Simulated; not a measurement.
# Nb2S2B, PBE: a self-consistent calculation at fixed positions

Program: an electronic-structure code (development build), plane waves with its own PAW datasets. The cell is a known structure type with other elements put in, at an estimated volume. It was generated, and needn't be a real material.

## Input

Lengths are in Å, energies in eV and positions fractional. Keys for the starting density, mixing and convergence are left out.

```yaml
crystal:
  lattice:
    - [3.27279897, 0.0, 0.0]
    - [-1.63639898, 2.83432922, 0.0]
    - [0.0, 0.0, 8.55693167]
  atoms:
    - { symbol: Nb, position: [0.3333, 0.6667, 0.141], spin: 1, spin_axis: [-0.351, 0.1179, -0.92892] }
    - { symbol: Nb, position: [0.6667, 0.3333, 0.859], spin: 1, spin_axis: [0.72052, -0.51264, -0.46695] }
    - { symbol: S, position: [0.3333, 0.6667, 0.667] }
    - { symbol: S, position: [0.6667, 0.3333, 0.333] }
    - { symbol: B, position: [0.0, 0.0, 0.0] }
kpoints:
  mp_grid: { grid: [6, 6, 2], shift: [0.0, 0.0, 0.0] }
magnetization:
  noncollinear: true
  spin_orbit: false
scf:
  occupations: { method: fermi_dirac }
hamiltonian:
  pseudopotentials: { kind: paw }
  xc: pbe
basis:
  ecutwfc: 420
```

## Result

- Free energy: -11068.9007 eV per cell, -2213.7801 eV per atom (its zero depends on the PAW datasets)
- Energy extrapolated to zero smearing: -11068.8718 eV per cell
- Valence electrons: 41
- k-points at the start of the run: 26
- Spin: spinor wavefunctions, with every site's spin moment under 0.01 μB

Electrons near each atom are the smooth valence density's integral over a sphere (radii in Å: Nb 1.40, S 1.32, B 1.15). The spheres may overlap, only waves up to 11 Å⁻¹ are summed, and the values aren't ionic charges.

| Atom | Electrons |
|---|---|
| Nb 1 | 11.62 |
| Nb 2 | 11.62 |
| S 3 | 5.37 |
| S 4 | 5.37 |
| B 5 | 3.32 |

Long-wave Fourier components of the smooth valence density, as its integral over the cell times exp(-iG·r), in electrons:

| h k l | d, Å | Re | Im |
|---|---|---|---|
| 0 0 1 | 8.557 | 12.3 | 0.00 |
| 0 0 2 | 4.279 | -5.50 | 0.00 |
| 0 0 3 | 2.852 | -5.12 | 0.00 |
| 0 1 0 | 2.834 | -7.35 | 0.00 |
| 1 0 0 | 2.834 | -7.35 | 0.00 |
| 1 -1 0 | 2.834 | -7.35 | 0.00 |
| 0 1 1 | 2.691 | 3.27 | 0.00 |
| 0 1 -1 | 2.691 | -6.24 | 0.00 |
| 1 0 1 | 2.691 | -6.24 | 0.00 |
| 1 0 -1 | 2.691 | 3.27 | 0.00 |
| 1 -1 1 | 2.691 | 3.26 | 0.00 |
| 1 -1 -1 | 2.691 | -6.24 | 0.00 |
| 0 1 2 | 2.363 | 13.3 | 0.00 |
| 0 1 -2 | 2.363 | -7.92 | 0.00 |

This state isn't known to be the ground state.
